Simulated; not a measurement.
# I2V2O2, a composed functional: a self-consistent calculation at fixed positions

Program: an electronic-structure code (development build), plane waves with its own PAW datasets. The cell is a known structure type with other elements put in, then strained and with its atoms displaced. It was generated, and needn't be a real material.

## Input

Lengths are in Å, energies in eV and positions fractional. Keys for the starting density, mixing and convergence are left out.

```yaml
crystal:
  lattice:
    - [3.797605, 0.002586, 0.024026]
    - [0.002586, 3.801982, 1.2e-05]
    - [0.055132, 2.8e-05, 8.696734]
  atoms:
    - { symbol: I, position: [0.249049, 0.286386, 0.659519] }
    - { symbol: I, position: [0.733876, 0.760981, 0.363552] }
    - { symbol: V, position: [0.209351, 0.232693, 0.206765] }
    - { symbol: V, position: [0.755636, 0.752359, 0.792569] }
    - { symbol: O, position: [0.744708, 0.26926, 0.988724] }
    - { symbol: O, position: [0.252509, 0.734189, 0.991392] }
kpoints:
  mp_grid: { grid: [5, 5, 2], shift: [0.5, 0.5, 0.5] }
magnetization:
  spin_polarized: false
scf:
  occupations: { method: gaussian, width: 0.0477 }
  lower_state_search: "off"
hamiltonian:
  pseudopotentials: { kind: paw }
  xc: { exchange: r2scan, correlation: pbesol }
basis:
  ecutwfc: 500
```

## Result

- Free energy: -22049.1958 eV per cell, -3674.8660 eV per atom (its zero depends on the PAW datasets)
- Energy extrapolated to zero smearing: -22049.1903 eV per cell
- Valence electrons: 72
- k-points at the start of the run: 25
- Spin: not polarised

Electrons near each atom are the smooth valence density's integral over a sphere (radii in Å: I 1.40, V 1.40, O 0.95). The spheres may overlap, only waves up to 11 Å⁻¹ are summed, and the values aren't ionic charges.

| Atom | Electrons |
|---|---|
| I 1 | 15.17 |
| I 2 | 15.14 |
| V 3 | 11.39 |
| V 4 | 11.48 |
| O 5 | 5.35 |
| O 6 | 5.35 |

Long-wave Fourier components of the smooth valence density, as its integral over the cell times exp(-iG·r), in electrons:

| h k l | d, Å | Re | Im |
|---|---|---|---|
| 0 0 1 | 8.696 | -0.58 | 2.11 |
| 0 0 2 | 4.348 | -13.9 | 2.34 |
| 0 1 0 | 3.802 | -1.84 | 0.35 |
| 1 0 0 | 3.797 | 1.38 | 0.24 |
| 1 0 1 | 3.496 | 2.11 | -2.24 |
| 0 1 -1 | 3.484 | -0.51 | 2.25 |
| 0 1 1 | 3.484 | 0.75 | -5.16 |
| 1 0 -1 | 3.464 | 0.23 | -0.24 |
| 0 0 3 | 2.899 | 14.9 | -2.38 |
| 1 0 2 | 2.878 | -28.7 | 0.48 |
| 0 1 -2 | 2.862 | 25.1 | 0.34 |
| 0 1 2 | 2.862 | -27.0 | 4.71 |
| 1 0 -2 | 2.842 | 24.2 | 4.31 |
| 1 1 0 | 2.689 | -24.6 | -0.67 |

This state isn't known to be the ground state.
